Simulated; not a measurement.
# Ru4Zr4, PBE: a self-consistent calculation at fixed positions

Program: an electronic-structure code (development build), plane waves with its own PAW datasets. The cell is strained, with displaced atoms. It was generated, and needn't be a real material.

## Input

Lengths are in Å, energies in eV and positions fractional. Keys for the starting density, mixing and convergence are left out.

```yaml
crystal:
  lattice:
    - [3.302788, 3.288872, -3.294181]
    - [-3.291629, 3.291705, 3.308172]
    - [3.271714, 0.012575, 3.275682]
  atoms:
    - { symbol: Ru, position: [0.984396, 0.957729, 0.005946] }
    - { symbol: Ru, position: [0.506901, 0.521703, 0.007118] }
    - { symbol: Ru, position: [0.740649, 0.272738, 0.499715] }
    - { symbol: Ru, position: [0.247302, 0.758004, 0.536883] }
    - { symbol: Zr, position: [0.246833, 0.243837, 0.502462] }
    - { symbol: Zr, position: [0.722584, 0.744618, 0.486995] }
    - { symbol: Zr, position: [0.500222, 0.985607, 0.005631] }
    - { symbol: Zr, position: [0.996077, 0.49489, 0.023474] }
kpoints:
  mp_grid: { grid: [4, 4, 4], shift: [0.0, 0.5, 0.5] }
magnetization:
  spin_polarized: false
scf:
  occupations: { method: fermi_dirac }
  lower_state_search: "off"
hamiltonian:
  pseudopotentials: { kind: paw }
  xc: pbe
basis:
  ecutwfc: 420
```

## Result

- Free energy: -40254.5978 eV per cell, -5031.8247 eV per atom (its zero depends on the PAW datasets)
- Energy extrapolated to zero smearing: -40254.5408 eV per cell
- Valence electrons: 112
- k-points at the start of the run: 32
- Spin: not polarised

Electrons near each atom are the smooth valence density's integral over a sphere (radii in Å: Ru 1.40, Zr 1.40). The spheres may overlap, only waves up to 11 Å⁻¹ are summed, and the values aren't ionic charges.

| Atom | Electrons |
|---|---|
| Ru 1 | 15.21 |
| Ru 2 | 15.25 |
| Ru 3 | 15.20 |
| Ru 4 | 15.21 |
| Zr 5 | 10.09 |
| Zr 6 | 10.26 |
| Zr 7 | 10.19 |
| Zr 8 | 10.18 |

Long-wave Fourier components of the smooth valence density, as its integral over the cell times exp(-iG·r), in electrons:

| h k l | d, Å | Re | Im |
|---|---|---|---|
| 0 1 0 | 5.379 | -1.59 | 6.12 |
| 1 0 0 | 5.376 | -2.05 | 2.03 |
| 1 -1 0 | 4.666 | 0.00 | -2.52 |
| 0 0 1 | 4.630 | 0.26 | -0.29 |
| 0 1 1 | 3.518 | -0.94 | 6.07 |
| 1 0 1 | 3.515 | 4.77 | 0.99 |
| 1 0 -1 | 3.502 | -1.89 | 2.10 |
| 0 1 -1 | 3.500 | 2.48 | 3.99 |
| 1 1 0 | 3.290 | 15.0 | -2.09 |
| 1 -1 -1 | 3.288 | 14.9 | 4.39 |
| 1 -1 1 | 3.284 | 15.4 | -0.60 |
| 1 -2 0 | 2.813 | 2.39 | -4.63 |
| 2 -1 0 | 2.812 | -0.12 | -1.68 |
| 0 2 0 | 2.690 | -1.20 | 5.87 |

This state isn't known to be the ground state.
